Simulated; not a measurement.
# Pb2Ti2O6, r2SCAN +U: a self-consistent calculation at fixed positions

Program: an electronic-structure code (development build), plane waves with its own PAW datasets. The cell matches entry 2107524 of the Crystallography Open Database, at 1.026 times its volume per atom.

## Input

Lengths are in Å, energies in eV and positions fractional. Keys for the starting density, mixing and convergence are left out.

```yaml
crystal:
  lattice:
    - [3.95453526, 0.0, 0.0]
    - [0.0, 7.90907051, 0.0]
    - [0.0, 0.0, 4.13748205]
  atoms:
    - { symbol: Pb, position: [0.0, 0.0, 0.0] }
    - { symbol: Pb, position: [0.0, 0.5, 0.0] }
    - { symbol: Ti, position: [0.5, 0.25, 0.5325] }
    - { symbol: Ti, position: [0.5, 0.75, 0.5325] }
    - { symbol: O, position: [0.5, 0.25, 0.096] }
    - { symbol: O, position: [0.5, 0.75, 0.096] }
    - { symbol: O, position: [0.5, 0.0, 0.596] }
    - { symbol: O, position: [0.5, 0.5, 0.596] }
    - { symbol: O, position: [0.0, 0.25, 0.596] }
    - { symbol: O, position: [0.0, 0.75, 0.596] }
kpoints:
  mp_grid: { grid: [5, 3, 4], shift: [0.0, 0.5, 0.5] }
magnetization:
  spin_polarized: true
scf:
  occupations: { method: fermi_dirac }
hamiltonian:
  pseudopotentials: { kind: paw }
  xc: r2scan
  hubbard:
    projectors: all-electron-ortho-atomic
    sites: [{ species: Ti, l: d, u_eff: 3.39 }]
basis:
  ecutwfc: 500
```

## Result

- Free energy: -32266.0160 eV per cell, -3226.6016 eV per atom (its zero depends on the PAW datasets)
- Energy extrapolated to zero smearing: -32266.0160 eV per cell
- Valence electrons: 88
- k-points at the start of the run: 12
- Spin: collinear, with every site's spin moment under 0.01 μB

Electrons near each atom are the smooth valence density's integral over a sphere (radii in Å: Pb 1.40, Ti 1.40, O 0.95). The spheres may overlap, only waves up to 11 Å⁻¹ are summed, and the values aren't ionic charges.

| Atom | Electrons |
|---|---|
| Pb 1 | 11.78 |
| Pb 2 | 11.78 |
| Ti 3 | 11.71 |
| Ti 4 | 11.71 |
| O 5 | 5.73 |
| O 6 | 5.73 |
| O 7 | 5.74 |
| O 8 | 5.74 |
| O 9 | 5.74 |
| O 10 | 5.74 |

Long-wave Fourier components of the smooth valence density, as its integral over the cell times exp(-iG·r), in electrons:

| h k l | d, Å | Re | Im |
|---|---|---|---|
| 0 0 1 | 4.138 | -6.42 | 9.34 |
| 1 0 0 | 3.954 | -8.55 | 0.00 |
| 0 2 0 | 3.954 | -8.55 | 0.00 |
| 1 0 1 | 2.859 | 20.3 | 2.22 |
| 1 0 -1 | 2.859 | 20.3 | -2.22 |
| 0 2 1 | 2.859 | 20.3 | 2.22 |
| 0 2 -1 | 2.859 | 20.3 | -2.22 |
| 1 2 0 | 2.796 | 18.5 | 0.00 |
| 1 -2 0 | 2.796 | 18.5 | 0.00 |
| 1 2 1 | 2.317 | 18.0 | -10.3 |
| 1 2 -1 | 2.317 | 18.0 | 10.3 |
| 1 -2 1 | 2.317 | 18.0 | -10.3 |
| 1 -2 -1 | 2.317 | 18.0 | 10.3 |
| 0 0 2 | 2.069 | 25.0 | -22.0 |

This state isn't known to be the ground state.
